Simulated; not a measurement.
# SeCs2Cl6, PBE with spin-orbit coupling: a self-consistent calculation at fixed positions

Program: an electronic-structure code (development build), plane waves with its own PAW datasets. The cell is strained, with displaced atoms. It was generated, and needn't be a real material.

## Input

Lengths are in Å, energies in eV and positions fractional. Keys for the starting density, mixing and convergence are left out.

```yaml
crystal:
  lattice:
    - [0.016329, 5.222102, 5.110477]
    - [5.126063, 0.061477, 5.06533]
    - [5.103967, 5.154858, 0.083573]
  atoms:
    - { symbol: Se, position: [0.020902, 0.998184, 0.960725] }
    - { symbol: Cs, position: [0.251412, 0.275901, 0.266773] }
    - { symbol: Cs, position: [0.729708, 0.790361, 0.791447] }
    - { symbol: Cl, position: [0.771969, 0.266552, 0.219423] }
    - { symbol: Cl, position: [0.213815, 0.70051, 0.28675] }
    - { symbol: Cl, position: [0.281961, 0.763886, 0.773293] }
    - { symbol: Cl, position: [0.729256, 0.230832, 0.785099] }
    - { symbol: Cl, position: [0.226686, 0.252496, 0.733667] }
    - { symbol: Cl, position: [0.788813, 0.754053, 0.233044] }
kpoints:
  mp_grid: { grid: [3, 3, 3], shift: [0.0, 0.0, 0.0] }
magnetization:
  noncollinear: true
  spin_orbit: true
scf:
  occupations: { method: gaussian, width: 0.0282 }
hamiltonian:
  pseudopotentials: { kind: paw_fr }
  xc: pbe
basis:
  ecutwfc: 420
```

## Result

- Free energy: -23305.4116 eV per cell, -2589.4902 eV per atom (its zero depends on the PAW datasets)
- Energy extrapolated to zero smearing: -23305.4116 eV per cell
- Valence electrons: 76
- k-points at the start of the run: 14
- Spin: spinor wavefunctions, with every site's spin moment under 0.01 μB

Electrons near each atom are the smooth valence density's integral over a sphere (radii in Å: Se 1.40, Cs 1.40, Cl 1.28). The spheres may overlap, only waves up to 11 Å⁻¹ are summed, and the values aren't ionic charges.

| Atom | Electrons |
|---|---|
| Se 1 | 14.86 |
| Cs 2 | 6.72 |
| Cs 3 | 6.71 |
| Cl 4 | 6.15 |
| Cl 5 | 6.15 |
| Cl 6 | 6.25 |
| Cl 7 | 6.16 |
| Cl 8 | 6.21 |
| Cl 9 | 6.20 |

Long-wave Fourier components of the smooth valence density, as the integral over the cell of the density times exp(-iG·r), in electrons:

| h k l | d, Å | Re | Im |
|---|---|---|---|
| 1 1 1 | 5.955 | 19.3 | 1.61 |
| 1 0 0 | 5.929 | 15.5 | -1.68 |
| 0 1 0 | 5.860 | 13.4 | -0.25 |
| 0 0 1 | 5.825 | 16.4 | 2.93 |
| 1 0 1 | 5.157 | 12.1 | 2.59 |
| 0 1 1 | 5.107 | 13.3 | 9.53 |
| 1 1 0 | 5.045 | 11.6 | 2.21 |
| 2 1 1 | 3.652 | 11.4 | -8.57 |
| 1 -1 0 | 3.631 | 10.5 | 1.22 |
| 1 1 2 | 3.626 | 9.89 | 3.73 |
| 1 2 1 | 3.603 | 9.83 | 3.30 |
| 1 0 -1 | 3.575 | 9.79 | 3.94 |
| 0 1 -1 | 3.561 | 11.4 | -6.56 |
| 2 1 2 | 3.123 | 15.0 | 1.39 |

This state isn't known to be the ground state.
